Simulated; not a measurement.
# PbTiO3, PBE0: a self-consistent calculation at fixed positions

Program: an electronic-structure code (development build), plane waves with its own PAW datasets. The cell is strained, with displaced atoms. It was generated, and needn't be a real material.

## Input

Lengths are in Å, energies in eV and positions fractional. Keys for the starting density, mixing and convergence are left out.

```yaml
crystal:
  lattice:
    - [3.926108, 0.003384, -0.005102]
    - [0.003384, 3.912914, -0.01403]
    - [-0.005102, -0.01403, 3.883428]
  atoms:
    - { symbol: Pb, position: [0.934294, 0.996729, 0.055973] }
    - { symbol: Ti, position: [0.506968, 0.432554, 0.453631], spin: 1.0 }
    - { symbol: O, position: [0.969546, 0.537409, 0.558077] }
    - { symbol: O, position: [0.515282, 0.985113, 0.494923] }
    - { symbol: O, position: [0.457133, 0.445158, 0.007192] }
kpoints:
  mp_grid: { grid: [3, 3, 3], shift: [0, 0, 0] }
magnetization:
  spin_polarized: true
scf:
  occupations: { method: cold, width: 0.0179 }
hamiltonian:
  pseudopotentials: { kind: paw }
  xc: pbe0
basis:
  ecutwfc: 420
```

## Result

The hybrid ran on the mesh above. Its free energy and density were then corrected to a 5×5×5 mesh, by adding the change that a PBE run showed between the two meshes.

- Free energy: -16111.2024 eV per cell, -3222.2405 eV per atom (its zero depends on the PAW datasets)
- Valence electrons: 44
- k-points at the start of the run: 14
- Spin: collinear, with every site's spin moment under 0.01 μB

Electrons near each atom are the smooth valence density's integral over a sphere (radii in Å: Pb 1.40, Ti 1.40, O 0.95). The spheres may overlap, only waves up to 11 Å⁻¹ are summed, and the values aren't ionic charges.

| Atom | Electrons |
|---|---|
| Pb 1 | 11.86 |
| Ti 2 | 12.45 |
| O 3 | 5.71 |
| O 4 | 5.81 |
| O 5 | 5.80 |

Long-wave Fourier components of the smooth valence density, as the integral over the cell of the density times exp(-iG·r), in electrons:

| h k l | d, Å | Re | Im |
|---|---|---|---|
| 1 0 0 | 3.926 | -4.96 | 4.21 |
| 0 1 0 | 3.913 | -3.18 | -3.39 |
| 0 0 1 | 3.883 | -4.23 | -4.19 |
| 1 1 0 | 2.774 | 7.38 | 8.03 |
| 1 -1 0 | 2.769 | 8.45 | -1.77 |
| 0 1 -1 | 2.766 | 9.00 | 2.01 |
| 1 0 -1 | 2.764 | 7.80 | -1.71 |
| 1 0 1 | 2.757 | 9.14 | 1.57 |
| 0 1 1 | 2.746 | 6.62 | -1.99 |
| 1 1 -1 | 2.265 | 8.02 | 6.43 |
| 1 -1 1 | 2.258 | 10.5 | 0.42 |
| 1 -1 -1 | 2.251 | 9.40 | 9.00 |
| 1 1 1 | 2.250 | 10.8 | -2.42 |
| 2 0 0 | 1.963 | 15.7 | 4.72 |

This state isn't known to be the ground state. A hybrid can settle in a wrong state on a partly filled d or f shell, so these values are doubtful.
